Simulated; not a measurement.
# Ru4Al4, PBE: a self-consistent calculation at fixed positions

Program: an electronic-structure code (development build), plane waves with its own PAW datasets. The cell is strained, with displaced atoms. It was generated, and needn't be a real material.

## Input

Lengths are in Å, energies in eV and positions fractional. Keys for the starting density, mixing and convergence are left out.

```yaml
crystal:
  lattice:
    - [2.998827, 0.000444, -3.000028]
    - [-0.001062, 5.999641, -0.00195]
    - [2.998658, -0.001506, 2.99986]
  atoms:
    - { symbol: Ru, position: [0.963766, 0.219998, 0.521846] }
    - { symbol: Ru, position: [0.968608, 0.731079, 0.502043] }
    - { symbol: Ru, position: [0.487255, 0.244829, 0.99885] }
    - { symbol: Ru, position: [0.527223, 0.763, 0.995031] }
    - { symbol: Al, position: [0.97132, 0.039134, 0.005861] }
    - { symbol: Al, position: [0.933951, 0.514275, 0.009327] }
    - { symbol: Al, position: [0.531237, 0.018302, 0.485746] }
    - { symbol: Al, position: [0.515408, 0.485857, 0.569112] }
kpoints:
  mp_grid: { grid: [4, 3, 4], shift: [0.0, 0.0, 0.0] }
magnetization:
  spin_polarized: false
scf:
  occupations: { method: fermi_dirac }
  lower_state_search: "off"
hamiltonian:
  pseudopotentials: { kind: paw }
  xc: pbe
basis:
  ecutwfc: 420
```

## Result

- Free energy: -25667.3692 eV per cell, -3208.4211 eV per atom (its zero depends on the PAW datasets)
- Energy extrapolated to zero smearing: -25667.2581 eV per cell
- Valence electrons: 76
- k-points at the start of the run: 26
- Spin: not polarised

Electrons near each atom are the smooth valence density's integral over a sphere (radii in Å: Ru 1.40, Al 1.40). The spheres may overlap, only waves up to 11 Å⁻¹ are summed, and the values aren't ionic charges.

| Atom | Electrons |
|---|---|
| Ru 1 | 15.60 |
| Ru 2 | 15.33 |
| Ru 3 | 15.56 |
| Ru 4 | 15.40 |
| Al 5 | 2.92 |
| Al 6 | 2.81 |
| Al 7 | 2.96 |
| Al 8 | 2.80 |

Long-wave Fourier components of the smooth valence density, as its integral over the cell times exp(-iG·r), in electrons:

| h k l | d, Å | Re | Im |
|---|---|---|---|
| 0 1 0 | 6.000 | 2.51 | -0.65 |
| 1 0 0 | 4.242 | -0.45 | 7.67 |
| 0 0 1 | 4.242 | 0.24 | 2.69 |
| 0 1 -1 | 3.465 | -0.71 | -0.05 |
| 1 1 0 | 3.464 | -2.83 | 0.60 |
| 1 -1 0 | 3.463 | 1.96 | -0.15 |
| 0 1 1 | 3.462 | 1.50 | -0.35 |
| 1 0 -1 | 3.000 | -35.7 | -3.83 |
| 0 2 0 | 3.000 | -35.6 | -5.46 |
| 1 0 1 | 2.999 | -36.5 | -2.26 |
| 1 1 -1 | 2.684 | -5.10 | -0.95 |
| 1 -1 1 | 2.683 | -0.29 | 0.17 |
| 1 -1 -1 | 2.683 | 2.19 | -0.20 |
| 1 1 1 | 2.682 | -2.69 | 0.20 |

This state isn't known to be the ground state.
